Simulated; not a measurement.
# BaTiO3, a composed functional: a self-consistent calculation at fixed positions

Program: an electronic-structure code (development build), plane waves with its own PAW datasets. The cell matches entry 9014492 of the Crystallography Open Database, at 0.968 times its volume per atom.

## Input

Lengths are in Å, energies in eV and positions fractional. Keys for the starting density, mixing and convergence are left out.

```yaml
crystal:
  lattice:
    - [-3.9395525, 0.0, 0.0]
    - [0.0, -2.80644153, 2.8163824]
    - [0.0, 2.80644153, 2.8163824]
  atoms:
    - { symbol: Ba, position: [0.0, 0.0, 0.0] }
    - { symbol: Ti, position: [0.5, 0.517, 0.517], spin: 1.0 }
    - { symbol: O, position: [0.0, 0.489, 0.489] }
    - { symbol: O, position: [0.5, 0.99233, 0.50453] }
    - { symbol: O, position: [0.5, 0.50453, 0.99233] }
kpoints:
  mp_grid: { grid: [3, 3, 3], shift: [0, 0, 0] }
magnetization:
  spin_polarized: true
scf:
  occupations: { method: fermi_dirac }
hamiltonian:
  pseudopotentials: { kind: paw }
  xc:
    exchange: pbe
    correlation: pbe
    exx: { coeff: 0.396, omega: 0.252 }
basis:
  ecutwfc: 420
```

## Result

The hybrid ran on the mesh above. Its free energy and density were then corrected to a 5×5×5 mesh, by adding the change that a PBE run showed between the two meshes.

- Free energy: -10165.9248 eV per cell, -2033.1850 eV per atom (its zero depends on the PAW datasets)
- Valence electrons: 40
- k-points at the start of the run: 8
- Spin: collinear, with every site's spin moment under 0.01 μB

Electrons near each atom are the smooth valence density's integral over a sphere (radii in Å: Ba 1.40, Ti 1.40, O 0.95). The spheres may overlap, only waves up to 11 Å⁻¹ are summed, and the values aren't ionic charges.

| Atom | Electrons |
|---|---|
| Ba 1 | 7.44 |
| Ti 2 | 11.79 |
| O 3 | 5.80 |
| O 4 | 5.80 |
| O 5 | 5.80 |

Long-wave Fourier components of the smooth valence density, as its integral over the cell times exp(-iG·r), in electrons:

| h k l | d, Å | Re | Im |
|---|---|---|---|
| 0 0 1 | 3.976 | -8.40 | 0.96 |
| 0 1 0 | 3.976 | -8.40 | 0.96 |
| 1 0 0 | 3.940 | -8.44 | 0.00 |
| 0 1 1 | 2.816 | 5.14 | -1.03 |
| 0 1 -1 | 2.806 | 5.34 | 0.00 |
| 1 0 1 | 2.799 | 5.25 | -1.37 |
| 1 0 -1 | 2.799 | 5.25 | 1.37 |
| 1 1 0 | 2.799 | 5.25 | -1.37 |
| 1 -1 0 | 2.799 | 5.25 | 1.37 |
| 1 1 1 | 2.291 | 7.22 | 1.85 |
| 1 -1 -1 | 2.291 | 7.22 | -1.85 |
| 1 1 -1 | 2.286 | 7.08 | 0.00 |
| 1 -1 1 | 2.286 | 7.08 | 0.00 |
| 0 0 2 | 1.988 | 14.5 | -0.43 |

This state isn't known to be the ground state.
